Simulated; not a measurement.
# SbF6Na, r2SCAN: a self-consistent calculation at fixed positions

Program: an electronic-structure code (development build), plane waves with its own PAW datasets. The cell matches entry 2310685 of the Crystallography Open Database, at 1.039 times its volume per atom.

## Input

Lengths are in Å, energies in eV and positions fractional. Keys for the starting density, mixing and convergence are left out.

```yaml
crystal:
  lattice:
    - [0.0, 4.144633, 4.144633]
    - [4.144633, 0.0, 4.144633]
    - [4.144633, 4.144633, 0.0]
  atoms:
    - { symbol: Sb, position: [0.0, 0.0, 0.0] }
    - { symbol: F, position: [0.783, 0.217, 0.217] }
    - { symbol: F, position: [0.217, 0.783, 0.217] }
    - { symbol: F, position: [0.217, 0.783, 0.783] }
    - { symbol: F, position: [0.783, 0.217, 0.783] }
    - { symbol: F, position: [0.217, 0.217, 0.783] }
    - { symbol: F, position: [0.783, 0.783, 0.217] }
    - { symbol: Na, position: [0.5, 0.5, 0.5] }
kpoints:
  mp_grid: { grid: [4, 4, 4], shift: [0.0, 0.0, 0.0] }
magnetization:
  spin_polarized: false
scf:
  occupations: { method: fermi_dirac }
  lower_state_search: "off"
hamiltonian:
  pseudopotentials: { kind: paw }
  xc: r2scan
basis:
  ecutwfc: 500
```

## Result

- Free energy: -12849.7753 eV per cell, -1606.2219 eV per atom (its zero depends on the PAW datasets)
- Energy extrapolated to zero smearing: -12849.7753 eV per cell
- Valence electrons: 66
- k-points at the start of the run: 8
- Spin: not polarised

Electrons near each atom are the smooth valence density's integral over a sphere (radii in Å: Sb 1.40, F 0.96, Na 1.40). The spheres may overlap, only waves up to 11 Å⁻¹ are summed, and the values aren't ionic charges.

| Atom | Electrons |
|---|---|
| Sb 1 | 15.61 |
| F 2 | 6.85 |
| F 3 | 6.85 |
| F 4 | 6.85 |
| F 5 | 6.85 |
| F 6 | 6.85 |
| F 7 | 6.85 |
| Na 8 | 8.26 |

Long-wave Fourier components of the smooth valence density, as its integral over the cell times exp(-iG·r), in electrons:

| h k l | d, Å | Re | Im |
|---|---|---|---|
| 0 0 1 | 4.786 | 11.6 | 0.00 |
| 0 1 0 | 4.786 | 11.6 | 0.00 |
| 1 0 0 | 4.786 | 11.6 | 0.00 |
| 1 1 1 | 4.786 | 11.6 | 0.00 |
| 0 1 1 | 4.145 | 31.4 | 0.00 |
| 1 0 1 | 4.145 | 31.4 | 0.00 |
| 1 1 0 | 4.145 | 31.4 | 0.00 |
| 0 1 -1 | 2.931 | 6.05 | 0.00 |
| 1 0 -1 | 2.931 | 6.05 | 0.00 |
| 1 1 2 | 2.931 | 6.05 | 0.00 |
| 1 -1 0 | 2.931 | 6.05 | 0.00 |
| 1 2 1 | 2.931 | 6.05 | 0.00 |
| 2 1 1 | 2.931 | 6.05 | 0.00 |
| 0 1 2 | 2.499 | -0.33 | 0.00 |

This state isn't known to be the ground state.
